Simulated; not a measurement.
# Mn2Cr4S8, a composed functional: a self-consistent calculation at fixed positions

Program: an electronic-structure code (development build), plane waves with its own PAW datasets. The cell matches entry 9012044 of the Crystallography Open Database, at 0.974 times its volume per atom.

## Input

Lengths are in Å, energies in eV and positions fractional. Keys for the starting density, mixing and convergence are left out.

```yaml
crystal:
  lattice:
    - [0.0, 5.010558, 5.010558]
    - [5.010558, 0.0, 5.010558]
    - [5.010558, 5.010558, 0.0]
  atoms:
    - { symbol: Mn, position: [0.0, 0.0, 0.0] }
    - { symbol: Mn, position: [0.25, 0.25, 0.25] }
    - { symbol: Cr, position: [0.625, 0.625, 0.625] }
    - { symbol: Cr, position: [0.125, 0.625, 0.625] }
    - { symbol: Cr, position: [0.625, 0.625, 0.125] }
    - { symbol: Cr, position: [0.625, 0.125, 0.625] }
    - { symbol: S, position: [0.3863, 0.3863, 0.3863] }
    - { symbol: S, position: [0.4089, 0.8637, 0.8637] }
    - { symbol: S, position: [0.3863, 0.3863, 0.8411] }
    - { symbol: S, position: [0.8637, 0.4089, 0.8637] }
    - { symbol: S, position: [0.8411, 0.3863, 0.3863] }
    - { symbol: S, position: [0.8637, 0.8637, 0.8637] }
    - { symbol: S, position: [0.3863, 0.8411, 0.3863] }
    - { symbol: S, position: [0.8637, 0.8637, 0.4089] }
kpoints:
  mp_grid: { grid: [3, 3, 3], shift: [0.0, 0.0, 0.0] }
magnetization:
  spin_polarized: false
scf:
  occupations: { method: fermi_dirac }
  lower_state_search: "off"
hamiltonian:
  pseudopotentials: { kind: paw }
  xc:
    exchange: { pbe: { weight: 1.0, kappa: 1.139, mu: 0.2171 } }
    correlation: pbe
basis:
  ecutwfc: 420
```

## Result

- Free energy: -28550.9141 eV per cell, -2039.3510 eV per atom (its zero depends on the PAW datasets)
- Energy extrapolated to zero smearing: -28550.4154 eV per cell
- Valence electrons: 134
- k-points at the start of the run: 4
- Spin: not polarised

Electrons near each atom are the smooth valence density's integral over a sphere (radii in Å: Mn 1.40, Cr 1.40, S 1.32). The spheres may overlap, only waves up to 11 Å⁻¹ are summed, and the values aren't ionic charges.

| Atom | Electrons |
|---|---|
| Mn 1 | 14.37 |
| Mn 2 | 14.37 |
| Cr 3 | 13.48 |
| Cr 4 | 13.48 |
| Cr 5 | 13.48 |
| Cr 6 | 13.48 |
| S 7 | 5.43 |
| S 8 | 5.43 |
| S 9 | 5.43 |
| S 10 | 5.43 |
| S 11 | 5.43 |
| S 12 | 5.43 |
| S 13 | 5.43 |
| S 14 | 5.43 |

Long-wave Fourier components of the smooth valence density, as its integral over the cell times exp(-iG·r), in electrons:

| h k l | d, Å | Re | Im |
|---|---|---|---|
| 0 0 1 | 5.786 | -6.96 | 6.96 |
| 0 1 0 | 5.786 | -6.96 | 6.96 |
| 1 0 0 | 5.786 | -6.96 | 6.96 |
| 1 1 1 | 5.786 | -6.96 | -6.96 |
| 0 1 -1 | 3.543 | 23.1 | 0.00 |
| 1 0 -1 | 3.543 | 23.1 | 0.00 |
| 1 1 2 | 3.543 | 23.1 | 0.00 |
| 1 2 1 | 3.543 | 23.1 | 0.00 |
| 1 -1 0 | 3.543 | 23.1 | 0.00 |
| 2 1 1 | 3.543 | 23.1 | 0.00 |
| 0 1 2 | 3.022 | 23.2 | 23.2 |
| 0 2 1 | 3.022 | 23.2 | 23.2 |
| 1 0 2 | 3.022 | 23.2 | 23.2 |
| 1 1 -1 | 3.022 | 23.2 | -23.2 |

This state isn't known to be the ground state.
